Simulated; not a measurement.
# K2H7Si2, a composed functional: a self-consistent calculation at fixed positions

Program: an electronic-structure code (development build), plane waves with its own PAW datasets. The cell is a crystal's, with a point defect. It was generated, and needn't be a real material.

## Input

Lengths are in Å, energies in eV and positions fractional. Keys for the starting density, mixing and convergence are left out.

```yaml
crystal:
  lattice:
    - [4.960207, 0.00474, 0.029038]
    - [0.00474, 4.92032, 0.025933]
    - [0.040738, 0.036382, 6.959978]
  atoms:
    - { symbol: K, position: [0.753597, 0.251122, 0.246844] }
    - { symbol: K, position: [0.248239, 0.757102, 0.75158] }
    - { symbol: H, position: [0.253676, 0.527657, 0.147983] }
    - { symbol: H, position: [0.969923, 0.243001, 0.629534] }
    - { symbol: H, position: [0.25226, 0.954352, 0.144417] }
    - { symbol: H, position: [0.54147, 0.251232, 0.634336] }
    - { symbol: H, position: [0.749521, 0.456704, 0.855074] }
    - { symbol: H, position: [0.457841, 0.749545, 0.364997] }
    - { symbol: H, position: [0.738438, 0.041877, 0.856189] }
    - { symbol: Si, position: [0.755533, 0.241545, 0.747536] }
    - { symbol: Si, position: [0.251602, 0.745147, 0.247587] }
kpoints:
  mp_grid: { grid: [4, 4, 3], shift: [0.5, 0.0, 0.5] }
magnetization:
  spin_polarized: false
scf:
  occupations: { method: cold, width: 0.0813 }
  lower_state_search: "off"
hamiltonian:
  pseudopotentials: { kind: paw }
  xc: { exchange: r2scan, correlation: pbesol }
total_charge: -2
basis:
  ecutwfc: 500
```

## Result

- Free energy: -4473.5680 eV per cell, -406.6880 eV per atom (its zero depends on the PAW datasets)
- Energy extrapolated to zero smearing: -4473.5685 eV per cell
- Valence electrons: 35
- k-points at the start of the run: 24
- Spin: not polarised

Electrons near each atom are the smooth valence density's integral over a sphere (radii in Å: K 1.40, H 0.66, Si 1.40). The spheres may overlap, only waves up to 11 Å⁻¹ are summed, and the values aren't ionic charges.

| Atom | Electrons |
|---|---|
| K 1 | 7.91 |
| K 2 | 7.92 |
| H 3 | 0.87 |
| H 4 | 0.85 |
| H 5 | 0.89 |
| H 6 | 0.85 |
| H 7 | 0.87 |
| H 8 | 0.85 |
| H 9 | 0.92 |
| Si 10 | 5.03 |
| Si 11 | 4.66 |

Long-wave Fourier components of the smooth valence density, as its integral over the cell times exp(-iG·r), in electrons:

| h k l | d, Å | Re | Im |
|---|---|---|---|
| 0 0 1 | 6.959 | 0.59 | 0.65 |
| 1 0 0 | 4.960 | -0.51 | 0.07 |
| 0 1 0 | 4.920 | 0.34 | -0.86 |
| 1 0 1 | 4.062 | 5.71 | 0.28 |
| 0 1 1 | 4.037 | -5.72 | 0.86 |
| 1 0 -1 | 4.017 | -5.02 | -0.72 |
| 0 1 -1 | 3.998 | 5.66 | -0.24 |
| 1 1 0 | 3.496 | 15.6 | -0.96 |
| 1 -1 0 | 3.490 | -15.6 | 0.71 |
| 0 0 2 | 3.480 | -15.3 | -0.85 |
| 1 1 1 | 3.144 | -0.31 | 0.41 |
| 1 -1 1 | 3.121 | 0.57 | -0.48 |
| 1 -1 -1 | 3.119 | -1.13 | -0.34 |
| 1 1 -1 | 3.105 | 0.68 | 0.31 |

This state isn't known to be the ground state.
